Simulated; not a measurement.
# TeSc, PBE: a self-consistent calculation at fixed positions

Program: an electronic-structure code (development build), plane waves with its own PAW datasets. The cell is a known structure type with other elements put in, at an estimated volume. It was generated, and needn't be a real material.

## Input

Lengths are in Å, energies in eV and positions fractional. Keys for the starting density, mixing and convergence are left out.

```yaml
crystal:
  lattice:
    - [0.0, 2.886974, 2.886974]
    - [2.886974, 0.0, 2.886974]
    - [2.886974, 2.886974, 0.0]
  atoms:
    - { symbol: Te, position: [0.5, 0.5, 0.5] }
    - { symbol: Sc, position: [0.0, 0.0, 0.0] }
kpoints:
  mp_grid: { grid: [5, 5, 5], shift: [0.0, 0.0, 0.0] }
magnetization:
  spin_polarized: false
scf:
  occupations: { method: fermi_dirac }
  lower_state_search: "off"
hamiltonian:
  pseudopotentials: { kind: paw }
  xc: pbe
basis:
  ecutwfc: 420
```

## Result

- Free energy: -9117.9706 eV per cell, -4558.9853 eV per atom (its zero depends on the PAW datasets)
- Energy extrapolated to zero smearing: -9117.9453 eV per cell
- Valence electrons: 27
- k-points at the start of the run: 10
- Spin: not polarised

Electrons near each atom are the smooth valence density's integral over a sphere (radii in Å: Te 1.40, Sc 1.40). The spheres may overlap, only waves up to 11 Å⁻¹ are summed, and the values aren't ionic charges.

| Atom | Electrons |
|---|---|
| Te 1 | 14.35 |
| Sc 2 | 9.60 |

Long-wave Fourier components of the smooth valence density, as the integral over the cell of the density times exp(-iG·r), in electrons:

| h k l | d, Å | Re | Im |
|---|---|---|---|
| 0 1 0 | 3.334 | -3.40 | 0.00 |
| 1 0 0 | 3.334 | -3.40 | 0.00 |
| 1 1 1 | 3.334 | -3.40 | 0.00 |
| 0 0 1 | 3.334 | -3.40 | 0.00 |
| 0 1 1 | 2.887 | 15.2 | 0.00 |
| 1 0 1 | 2.887 | 15.2 | 0.00 |
| 1 1 0 | 2.887 | 15.2 | 0.00 |
| 1 2 1 | 2.041 | 10.4 | 0.00 |
| 2 1 1 | 2.041 | 10.4 | 0.00 |
| 0 1 -1 | 2.041 | 10.4 | 0.00 |
| 1 0 -1 | 2.041 | 10.4 | 0.00 |
| 1 1 2 | 2.041 | 10.4 | 0.00 |
| 1 -1 0 | 2.041 | 10.4 | 0.00 |
| 0 1 2 | 1.741 | -1.54 | 0.00 |

This state isn't known to be the ground state.
